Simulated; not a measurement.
# SBi2Te2, r2SCAN: a self-consistent calculation at fixed positions

Program: an electronic-structure code (development build), plane waves with its own PAW datasets. The cell matches entry 1011150 of the Crystallography Open Database, at 1.008 times its volume per atom.

## Input

Lengths are in Å, energies in eV and positions fractional. Keys for the starting density, mixing and convergence are left out.

```yaml
crystal:
  lattice:
    - [10.33560357, 0.0, 0.0]
    - [9.42952903, 4.23186326, 0.0]
    - [9.42952903, 2.01893134, 3.71922334]
  atoms:
    - { symbol: S, position: [0.0, 0.0, 0.0] }
    - { symbol: Bi, position: [0.392, 0.392, 0.392] }
    - { symbol: Bi, position: [0.608, 0.608, 0.608] }
    - { symbol: Te, position: [0.788, 0.788, 0.788] }
    - { symbol: Te, position: [0.212, 0.212, 0.212] }
kpoints:
  mp_grid: { grid: [5, 5, 5], shift: [0.5, 0.5, 0.5] }
magnetization:
  spin_polarized: false
scf:
  occupations: { method: fermi_dirac, width: 0.0136 }
  lower_state_search: "off"
hamiltonian:
  pseudopotentials: { kind: paw }
  xc: r2scan
basis:
  ecutwfc: 500
```

## Result

- Free energy: -39719.0506 eV per cell, -7943.8101 eV per atom (its zero depends on the PAW datasets)
- Energy extrapolated to zero smearing: -39719.0506 eV per cell
- Valence electrons: 68
- k-points at the start of the run: 19
- Spin: not polarised

Electrons near each atom are the smooth valence density's integral over a sphere (radii in Å: S 1.32, Bi 1.40, Te 1.40). The spheres may overlap, only waves up to 11 Å⁻¹ are summed, and the values aren't ionic charges.

| Atom | Electrons |
|---|---|
| S 1 | 5.19 |
| Bi 2 | 12.60 |
| Bi 3 | 12.60 |
| Te 4 | 14.02 |
| Te 5 | 14.02 |

Long-wave Fourier components of the smooth valence density, as its integral over the cell times exp(-iG·r), in electrons:

| h k l | d, Å | Re | Im |
|---|---|---|---|
| 1 1 1 | 10.029 | -1.77 | 0.00 |
| 2 2 2 | 5.014 | -12.8 | 0.00 |
| 0 1 0 | 3.719 | -6.05 | 0.00 |
| 1 0 0 | 3.719 | -6.05 | 0.00 |
| 0 0 1 | 3.719 | -6.05 | 0.00 |
| 1 0 1 | 3.637 | -11.9 | 0.00 |
| 0 1 1 | 3.637 | -11.9 | 0.00 |
| 1 1 0 | 3.637 | -11.9 | 0.00 |
| 2 1 1 | 3.355 | -0.84 | 0.00 |
| 1 2 1 | 3.355 | -0.84 | 0.00 |
| 1 1 2 | 3.355 | -0.84 | 0.00 |
| 3 3 3 | 3.343 | 3.23 | 0.00 |
| 2 1 2 | 3.181 | 37.3 | 0.00 |
| 1 2 2 | 3.181 | 37.3 | 0.00 |

This state isn't known to be the ground state.
